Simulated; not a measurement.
# Mg8Sn4, a composed functional: a self-consistent calculation at fixed positions

Program: an electronic-structure code (development build), plane waves with its own PAW datasets. The cell is a known structure type with other elements put in, at an estimated volume. It was generated, and needn't be a real material.

## Input

Lengths are in Å, energies in eV and positions fractional. Keys for the starting density, mixing and convergence are left out.

```yaml
crystal:
  lattice:
    - [3.005665, 5.205961, 0.0]
    - [-3.005665, 5.205961, 0.0]
    - [0.0, 0.0, 9.745942]
  atoms:
    - { symbol: Mg, position: [0.833, 0.833, 0.25] }
    - { symbol: Mg, position: [0.167, 0.666, 0.75] }
    - { symbol: Mg, position: [0.334, 0.833, 0.25] }
    - { symbol: Mg, position: [0.167, 0.167, 0.75] }
    - { symbol: Mg, position: [0.833, 0.334, 0.25] }
    - { symbol: Mg, position: [0.666, 0.167, 0.75] }
    - { symbol: Mg, position: [0.0, 0.0, 0.0] }
    - { symbol: Mg, position: [0.0, 0.0, 0.5] }
    - { symbol: Sn, position: [0.3333, 0.3334, 0.057] }
    - { symbol: Sn, position: [0.6666, 0.6667, 0.557] }
    - { symbol: Sn, position: [0.3333, 0.3334, 0.443] }
    - { symbol: Sn, position: [0.6667, 0.6667, 0.943] }
kpoints:
  mp_grid: { grid: [4, 4, 2], shift: [0.0, 0.0, 0.5] }
magnetization:
  spin_polarized: false
scf:
  occupations: { method: fermi_dirac, width: 0.0129 }
  lower_state_search: "off"
hamiltonian:
  pseudopotentials: { kind: paw }
  xc: { exchange: { pbe: 0.18, b88: 0.82 }, correlation: lyp }
basis:
  ecutwfc: 420
```

## Result

- Free energy: -39558.4244 eV per cell, -3296.5354 eV per atom (its zero depends on the PAW datasets)
- Energy extrapolated to zero smearing: -39558.4240 eV per cell
- Valence electrons: 136
- k-points at the start of the run: 10
- Spin: not polarised

Electrons near each atom are the smooth valence density's integral over a sphere (radii in Å: Mg 1.40, Sn 1.40). The spheres may overlap, only waves up to 11 Å⁻¹ are summed, and the values aren't ionic charges.

| Atom | Electrons |
|---|---|
| Mg 1 | 8.86 |
| Mg 2 | 8.86 |
| Mg 3 | 8.86 |
| Mg 4 | 8.86 |
| Mg 5 | 8.86 |
| Mg 6 | 8.86 |
| Mg 7 | 8.90 |
| Mg 8 | 8.90 |
| Sn 9 | 12.12 |
| Sn 10 | 12.12 |
| Sn 11 | 12.12 |
| Sn 12 | 12.12 |

Long-wave Fourier components of the smooth valence density, as its integral over the cell times exp(-iG·r), in electrons:

| h k l | d, Å | Re | Im |
|---|---|---|---|
| 0 1 0 | 5.206 | 3.01 | 0.01 |
| 1 0 0 | 5.206 | 3.01 | 0.00 |
| 1 1 0 | 5.206 | 3.01 | 0.00 |
| 0 0 2 | 4.873 | -0.42 | 0.00 |
| 0 1 1 | 4.592 | 1.37 | 0.00 |
| 0 1 -1 | 4.592 | -1.37 | 0.00 |
| 1 1 1 | 4.592 | -1.38 | 0.00 |
| 1 1 -1 | 4.592 | 1.37 | 0.01 |
| 1 0 1 | 4.592 | 1.38 | 0.00 |
| 1 0 -1 | 4.592 | -1.37 | 0.01 |
| 0 1 2 | 3.558 | -6.42 | 0.00 |
| 0 1 -2 | 3.558 | -6.42 | 0.00 |
| 1 0 2 | 3.558 | -6.42 | 0.00 |
| 1 0 -2 | 3.558 | -6.41 | -0.01 |

This state isn't known to be the ground state.
